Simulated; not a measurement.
# Sc2Pd6Si6, a composed functional: a self-consistent calculation at fixed positions

Program: an electronic-structure code (development build), plane waves with its own PAW datasets. The cell is a known structure type with other elements put in, at an estimated volume. It was generated, and needn't be a real material.

## Input

Lengths are in Å, energies in eV and positions fractional. Keys for the starting density, mixing and convergence are left out.

```yaml
crystal:
  lattice:
    - [3.80550703, 0.0, 0.0]
    - [1.90275352, -7.76083084, 0.0]
    - [0.0, 0.0, -7.02572074]
  atoms:
    - { symbol: Sc, position: [0.01166, 0.97668, 0.75] }
    - { symbol: Sc, position: [0.98834, 0.02332, 0.25] }
    - { symbol: Pd, position: [0.17553, 0.64894, 0.44708] }
    - { symbol: Pd, position: [0.82447, 0.35106, 0.94708] }
    - { symbol: Pd, position: [0.82447, 0.35106, 0.55292] }
    - { symbol: Pd, position: [0.17553, 0.64894, 0.05292] }
    - { symbol: Pd, position: [0.66047, 0.67906, 0.75] }
    - { symbol: Pd, position: [0.33953, 0.32094, 0.25] }
    - { symbol: Si, position: [0.42602, 0.14796, 0.96752] }
    - { symbol: Si, position: [0.57398, 0.85204, 0.46752] }
    - { symbol: Si, position: [0.57398, 0.85204, 0.03248] }
    - { symbol: Si, position: [0.42602, 0.14796, 0.53248] }
    - { symbol: Si, position: [0.26196, 0.47608, 0.75] }
    - { symbol: Si, position: [0.73804, 0.52392, 0.25] }
kpoints:
  mp_grid: { grid: [5, 3, 3], shift: [0.5, 0.0, 0.5] }
magnetization:
  spin_polarized: false
scf:
  occupations: { method: fermi_dirac }
  lower_state_search: "off"
hamiltonian:
  pseudopotentials: { kind: paw }
  xc: { exchange: slater, correlation: lda }
basis:
  ecutwfc: 420
```

## Result

- Free energy: -48908.8233 eV per cell, -3493.4874 eV per atom (its zero depends on the PAW datasets)
- Energy extrapolated to zero smearing: -48908.7245 eV per cell
- Valence electrons: 154
- k-points at the start of the run: 16
- Spin: not polarised

Electrons near each atom are the smooth valence density's integral over a sphere (radii in Å: Sc 1.40, Pd 1.40, Si 1.40). The spheres may overlap, only waves up to 11 Å⁻¹ are summed, and the values aren't ionic charges.

| Atom | Electrons |
|---|---|
| Sc 1 | 9.67 |
| Sc 2 | 9.67 |
| Pd 3 | 17.57 |
| Pd 4 | 17.57 |
| Pd 5 | 17.57 |
| Pd 6 | 17.57 |
| Pd 7 | 17.66 |
| Pd 8 | 17.66 |
| Si 9 | 3.69 |
| Si 10 | 3.69 |
| Si 11 | 3.69 |
| Si 12 | 3.69 |
| Si 13 | 3.68 |
| Si 14 | 3.68 |

Long-wave Fourier components of the smooth valence density, as its integral over the cell times exp(-iG·r), in electrons:

| h k l | d, Å | Re | Im |
|---|---|---|---|
| 0 1 0 | 7.761 | -33.1 | 0.00 |
| 0 1 1 | 5.208 | -11.7 | 0.00 |
| 0 1 -1 | 5.208 | 11.7 | 0.00 |
| 0 2 0 | 3.880 | -17.4 | 0.00 |
| 1 0 0 | 3.696 | 18.2 | 0.00 |
| 1 1 0 | 3.696 | 18.2 | 0.00 |
| 0 0 2 | 3.513 | 3.27 | 0.00 |
| 0 2 1 | 3.397 | 0.23 | 0.00 |
| 0 2 -1 | 3.397 | -0.23 | 0.00 |
| 1 0 1 | 3.271 | -31.4 | 0.00 |
| 1 0 -1 | 3.271 | 31.4 | 0.00 |
| 1 1 1 | 3.271 | 31.4 | 0.00 |
| 1 1 -1 | 3.271 | -31.4 | 0.00 |
| 0 1 2 | 3.200 | -20.1 | 0.00 |

This state isn't known to be the ground state.
